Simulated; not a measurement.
# Tl4Eu2Ga6, PBE: a self-consistent calculation at fixed positions

Program: an electronic-structure code (development build), plane waves with its own PAW datasets. The cell is a known structure type with other elements put in, then strained and with its atoms displaced. It was generated, and needn't be a real material.

## Input

Lengths are in Å, energies in eV and positions fractional. Keys for the starting density, mixing and convergence are left out.

```yaml
crystal:
  lattice:
    - [5.732006, 4.366768, -0.010027]
    - [5.750766, -4.391467, 0.050419]
    - [-0.020706, 0.040798, -5.718248]
  atoms:
    - { symbol: Tl, position: [0.207184, 0.207592, 0.00236] }
    - { symbol: Tl, position: [0.789545, 0.790455, 0.502495] }
    - { symbol: Tl, position: [0.789604, 0.786693, 0.996975] }
    - { symbol: Tl, position: [0.214779, 0.204107, 0.500059] }
    - { symbol: Eu, position: [0.3381, 0.662895, 0.734653] }
    - { symbol: Eu, position: [0.666097, 0.329546, 0.244454] }
    - { symbol: Ga, position: [0.554607, 0.080229, 0.740919] }
    - { symbol: Ga, position: [0.446405, 0.927732, 0.252401] }
    - { symbol: Ga, position: [0.074515, 0.554807, 0.255487] }
    - { symbol: Ga, position: [0.926987, 0.445803, 0.750533] }
    - { symbol: Ga, position: [0.933896, 0.06471, 0.764646] }
    - { symbol: Ga, position: [0.062788, 0.944781, 0.252545] }
kpoints:
  mp_grid: { grid: [3, 3, 3], shift: [0.0, 0.5, 0.5] }
magnetization:
  spin_polarized: false
scf:
  occupations: { method: fermi_dirac }
  lower_state_search: "off"
hamiltonian:
  pseudopotentials: { kind: paw }
  xc: pbe
basis:
  ecutwfc: 420
```

## Result

- Free energy: -85990.9963 eV per cell, -7165.9164 eV per atom (its zero depends on the PAW datasets)
- Energy extrapolated to zero smearing: -85990.0248 eV per cell
- Valence electrons: 164
- k-points at the start of the run: 14
- Spin: not polarised

Electrons near each atom are the smooth valence density's integral over a sphere (radii in Å: Tl 1.40, Eu 1.40, Ga 1.40). The spheres may overlap, only waves up to 11 Å⁻¹ are summed, and the values aren't ionic charges.

| Atom | Electrons |
|---|---|
| Tl 1 | 11.53 |
| Tl 2 | 11.54 |
| Tl 3 | 11.51 |
| Tl 4 | 11.55 |
| Eu 5 | 14.67 |
| Eu 6 | 14.67 |
| Ga 7 | 12.02 |
| Ga 8 | 12.03 |
| Ga 9 | 11.99 |
| Ga 10 | 12.01 |
| Ga 11 | 12.00 |
| Ga 12 | 12.00 |

Long-wave Fourier components of the smooth valence density, as its integral over the cell times exp(-iG·r), in electrons:

| h k l | d, Å | Re | Im |
|---|---|---|---|
| 0 1 0 | 6.978 | 17.8 | -1.30 |
| 1 0 0 | 6.949 | 16.7 | 0.40 |
| 1 1 0 | 5.741 | -18.0 | -0.18 |
| 0 0 1 | 5.718 | -1.18 | 0.09 |
| 0 1 -1 | 4.457 | -2.61 | -0.78 |
| 1 0 1 | 4.430 | -2.31 | 1.78 |
| 1 0 -1 | 4.401 | 6.41 | 2.27 |
| 0 1 1 | 4.389 | 3.44 | -2.79 |
| 1 -1 0 | 4.379 | -1.92 | -0.06 |
| 1 1 -1 | 4.066 | 1.37 | -1.06 |
| 1 1 1 | 4.037 | 0.22 | -0.88 |
| 1 2 0 | 3.513 | -11.5 | -1.80 |
| 2 1 0 | 3.502 | -13.4 | -0.62 |
| 1 -1 1 | 3.500 | -25.7 | 0.27 |

This state isn't known to be the ground state.
